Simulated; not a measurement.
# Ti4P4, r2SCAN with spin-orbit coupling: a self-consistent calculation at fixed positions

Program: an electronic-structure code (development build), plane waves with its own PAW datasets. The cell is a known structure type with other elements put in, at an estimated volume. It was generated, and needn't be a real material.

## Input

Lengths are in Å, energies in eV and positions fractional. Keys for the starting density, mixing and convergence are left out.

```yaml
crystal:
  lattice:
    - [6.036034, 0.0, 0.0]
    - [0.0, 5.452754, 0.0]
    - [0.0, 0.0, 3.180604]
  atoms:
    - { symbol: Ti, position: [0.16, 0.0, 0.25], spin: 1, spin_axis: [0.0, 0.0, 1.0] }
    - { symbol: Ti, position: [0.84, 0.0, 0.75], spin: 1, spin_axis: [0.0, 0.0, 1.0] }
    - { symbol: Ti, position: [0.66, 0.5, 0.75], spin: 1, spin_axis: [0.0, 0.0, 1.0] }
    - { symbol: Ti, position: [0.34, 0.5, 0.25], spin: 1, spin_axis: [0.0, 0.0, 1.0] }
    - { symbol: P, position: [0.63, 0.2, 0.25] }
    - { symbol: P, position: [0.37, 0.8, 0.75] }
    - { symbol: P, position: [0.13, 0.3, 0.75] }
    - { symbol: P, position: [0.87, 0.7, 0.25] }
kpoints:
  mp_grid: { grid: [3, 4, 6], shift: [0.5, 0.5, 0.0] }
magnetization:
  noncollinear: true
  spin_orbit: true
scf:
  occupations: { method: cold, width: 0.0222 }
hamiltonian:
  pseudopotentials: { kind: paw_fr }
  xc: r2scan
basis:
  ecutwfc: 500
```

## Result

- Free energy: -13052.9252 eV per cell, -1631.6157 eV per atom (its zero depends on the PAW datasets)
- Energy extrapolated to zero smearing: -13052.9251 eV per cell
- Valence electrons: 68
- k-points at the start of the run: 16
- Spin: spinor wavefunctions
- Total spin moment of the cell: about (0.0, 0.0, 2.7) μB

Electrons near each atom are the smooth valence density's integral over a sphere (radii in Å: Ti 1.40, P 1.39). The spheres may overlap, only waves up to 11 Å⁻¹ are summed, and the values aren't ionic charges. The spin moments are the program's own, under a smooth weight round each atom that overlaps its neighbours', so an atom can show some of a neighbour's spin and they needn't add up to the total.

| Atom | Electrons | Spin moment (x, y, z), μB |
|---|---|---|
| Ti 1 | 11.87 | 0.00, 0.00, 0.51 |
| Ti 2 | 11.87 | 0.00, 0.00, 0.51 |
| Ti 3 | 11.87 | 0.00, 0.00, 0.51 |
| Ti 4 | 11.87 | 0.00, 0.00, 0.51 |
| P 5 | 5.23 | 0.00, 0.00, 0.04 |
| P 6 | 5.23 | 0.00, 0.00, 0.04 |
| P 7 | 5.23 | 0.00, 0.00, 0.04 |
| P 8 | 5.23 | 0.00, 0.00, 0.04 |

Long-wave Fourier components of the smooth valence density, as the integral over the cell of the density times exp(-iG·r), in electrons:

| h k l | d, Å | Re | Im |
|---|---|---|---|
| 1 1 0 | 4.046 | 16.8 | 0.00 |
| 1 -1 0 | 4.046 | 16.8 | 0.00 |
| 2 0 0 | 3.018 | -13.2 | 0.00 |
| 1 0 1 | 2.814 | -18.9 | 0.00 |
| 1 0 -1 | 2.814 | 18.9 | 0.00 |
| 0 2 0 | 2.726 | 22.2 | 0.00 |
| 2 1 0 | 2.640 | -5.18 | 0.00 |
| 2 -1 0 | 2.640 | 5.18 | 0.00 |
| 1 1 1 | 2.501 | 2.87 | 0.00 |
| 1 1 -1 | 2.501 | -2.87 | 0.00 |
| 1 -1 1 | 2.501 | -2.87 | 0.00 |
| 1 -1 -1 | 2.501 | 2.87 | 0.00 |
| 1 2 0 | 2.485 | 1.94 | 0.00 |
| 1 -2 0 | 2.485 | -1.94 | 0.00 |

This state isn't known to be the ground state.
